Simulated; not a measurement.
# PbGe4S9, a composed functional: a self-consistent calculation at fixed positions

Program: an electronic-structure code (development build), plane waves with its own PAW datasets. The cell is a known structure type with other elements put in, then strained and with its atoms displaced. It was generated, and needn't be a real material.

## Input

Lengths are in Å, energies in eV and positions fractional. Keys for the starting density, mixing and convergence are left out.

```yaml
crystal:
  lattice:
    - [4.395898, 6.865444, 0.009683]
    - [4.217048, -6.75095, 0.088073]
    - [6.260663, 0.112744, -4.953392]
  atoms:
    - { symbol: Pb, position: [0.997737, 0.992854, 0.004919] }
    - { symbol: Ge, position: [0.30099, 0.686187, 0.007586] }
    - { symbol: S, position: [0.872364, 0.723498, 0.510377] }
    - { symbol: S, position: [0.267283, 0.124755, 0.4916] }
    - { symbol: Ge, position: [0.618902, 0.19595, 0.31011] }
    - { symbol: Ge, position: [0.797991, 0.381155, 0.690044] }
    - { symbol: S, position: [0.7491, 0.235382, 0.005193] }
    - { symbol: Ge, position: [0.999462, 0.024408, 0.48945] }
    - { symbol: S, position: [0.142145, 0.295344, 0.167691] }
    - { symbol: S, position: [0.706394, 0.863665, 0.840501] }
    - { symbol: S, position: [0.435447, 0.072072, 0.862433] }
    - { symbol: S, position: [0.919952, 0.56005, 0.15192] }
    - { symbol: S, position: [0.490035, 0.860371, 0.645332] }
    - { symbol: S, position: [0.13677, 0.501029, 0.36428] }
kpoints:
  mp_grid: { grid: [4, 4, 4], shift: [0.0, 0.5, 0.5] }
magnetization:
  spin_polarized: false
scf:
  occupations: { method: fermi_dirac }
  lower_state_search: "off"
hamiltonian:
  pseudopotentials: { kind: paw }
  xc: { exchange: r2scan, correlation: pbesol }
basis:
  ecutwfc: 500
```

## Result

- Free energy: -37340.9513 eV per cell, -2667.2108 eV per atom (its zero depends on the PAW datasets)
- Energy extrapolated to zero smearing: -37340.9506 eV per cell
- Valence electrons: 124
- k-points at the start of the run: 32
- Spin: not polarised

Electrons near each atom are the smooth valence density's integral over a sphere (radii in Å: Pb 1.40, Ge 1.40, S 1.32). The spheres may overlap, only waves up to 11 Å⁻¹ are summed, and the values aren't ionic charges.

| Atom | Electrons |
|---|---|
| Pb 1 | 11.72 |
| Ge 2 | 14.47 |
| S 3 | 5.73 |
| S 4 | 5.74 |
| Ge 5 | 13.73 |
| Ge 6 | 13.79 |
| S 7 | 5.83 |
| Ge 8 | 14.75 |
| S 9 | 5.98 |
| S 10 | 5.75 |
| S 11 | 5.69 |
| S 12 | 5.66 |
| S 13 | 5.83 |
| S 14 | 5.87 |

Long-wave Fourier components of the smooth valence density, as its integral over the cell times exp(-iG·r), in electrons:

| h k l | d, Å | Re | Im |
|---|---|---|---|
| 1 0 1 | 6.830 | -15.4 | -15.9 |
| 1 -1 0 | 6.806 | -13.8 | -1.67 |
| 0 1 1 | 6.662 | -14.0 | 16.1 |
| 1 0 0 | 5.049 | 16.1 | 9.00 |
| 0 0 1 | 5.024 | 1.96 | -1.93 |
| 0 1 0 | 5.023 | 15.8 | -10.5 |
| 1 -1 1 | 4.065 | -7.89 | 11.1 |
| 1 1 1 | 4.028 | 30.2 | 2.66 |
| 1 -1 -1 | 4.019 | -9.13 | 12.0 |
| 2 -1 1 | 3.968 | 6.22 | -4.31 |
| 1 1 2 | 3.882 | 5.84 | -0.77 |
| 1 -2 -1 | 3.869 | 7.47 | -5.44 |
| 2 0 1 | 3.498 | -26.6 | -0.90 |
| 2 -1 0 | 3.492 | 43.4 | -9.27 |

This state isn't known to be the ground state.
